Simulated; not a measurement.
# Mo4Y2, PBEsol: a self-consistent calculation at fixed positions

Program: an electronic-structure code (development build), plane waves with its own PAW datasets. The cell is a known structure type with other elements put in, then strained and with its atoms displaced. It was generated, and needn't be a real material.

## Input

Lengths are in Å, energies in eV and positions fractional. Keys for the starting density, mixing and convergence are left out.

```yaml
crystal:
  lattice:
    - [0.18587, 3.668884, 3.86493]
    - [4.107967, 0.068779, 3.982021]
    - [4.236744, 3.914752, -0.059998]
  atoms:
    - { symbol: Mo, position: [0.649625, 0.609889, 0.631431] }
    - { symbol: Mo, position: [0.139981, 0.613894, 0.623769] }
    - { symbol: Mo, position: [0.62297, 0.616318, 0.128268] }
    - { symbol: Mo, position: [0.644888, 0.133227, 0.626872] }
    - { symbol: "Y", position: [0.004543, 0.973292, 0.020852] }
    - { symbol: "Y", position: [0.257334, 0.246631, 0.23858] }
kpoints:
  mp_grid: { grid: [4, 4, 4], shift: [0.0, 0.5, 0.5] }
magnetization:
  spin_polarized: false
scf:
  occupations: { method: methfessel_paxton, width: 0.096 }
  lower_state_search: "off"
hamiltonian:
  pseudopotentials: { kind: paw }
  xc: pbesol
basis:
  ecutwfc: 420
```

## Result

- Free energy: -27178.7075 eV per cell, -4529.7846 eV per atom (its zero depends on the PAW datasets)
- Energy extrapolated to zero smearing: -27178.7072 eV per cell
- Valence electrons: 78
- k-points at the start of the run: 32
- Spin: not polarised

Electrons near each atom are the smooth valence density's integral over a sphere (radii in Å: Mo 1.40, Y 1.40). The spheres may overlap, only waves up to 11 Å⁻¹ are summed, and the values aren't ionic charges.

| Atom | Electrons |
|---|---|
| Mo 1 | 12.68 |
| Mo 2 | 12.78 |
| Mo 3 | 12.66 |
| Mo 4 | 12.70 |
| Y 5 | 9.00 |
| Y 6 | 8.99 |

Long-wave Fourier components of the smooth valence density, as its integral over the cell times exp(-iG·r), in electrons:

| h k l | d, Å | Re | Im |
|---|---|---|---|
| 0 0 1 | 4.701 | -6.76 | 6.62 |
| 1 1 1 | 4.596 | -8.07 | -6.79 |
| 0 1 0 | 4.495 | -9.26 | 6.52 |
| 1 0 0 | 4.315 | -6.16 | 8.14 |
| 0 1 1 | 4.069 | 1.66 | -0.37 |
| 1 1 0 | 3.950 | 1.99 | 0.99 |
| 1 0 1 | 3.746 | -2.33 | -0.98 |
| 1 1 2 | 2.874 | 9.82 | -0.68 |
| 1 2 1 | 2.859 | 10.0 | 4.13 |
| 1 0 -1 | 2.810 | 9.56 | -1.20 |
| 0 1 -1 | 2.784 | 9.33 | 2.34 |
| 2 1 1 | 2.656 | 8.96 | 0.67 |
| 1 -1 0 | 2.651 | 8.75 | -1.56 |
| 1 2 2 | 2.486 | 12.0 | -13.6 |

This state isn't known to be the ground state.
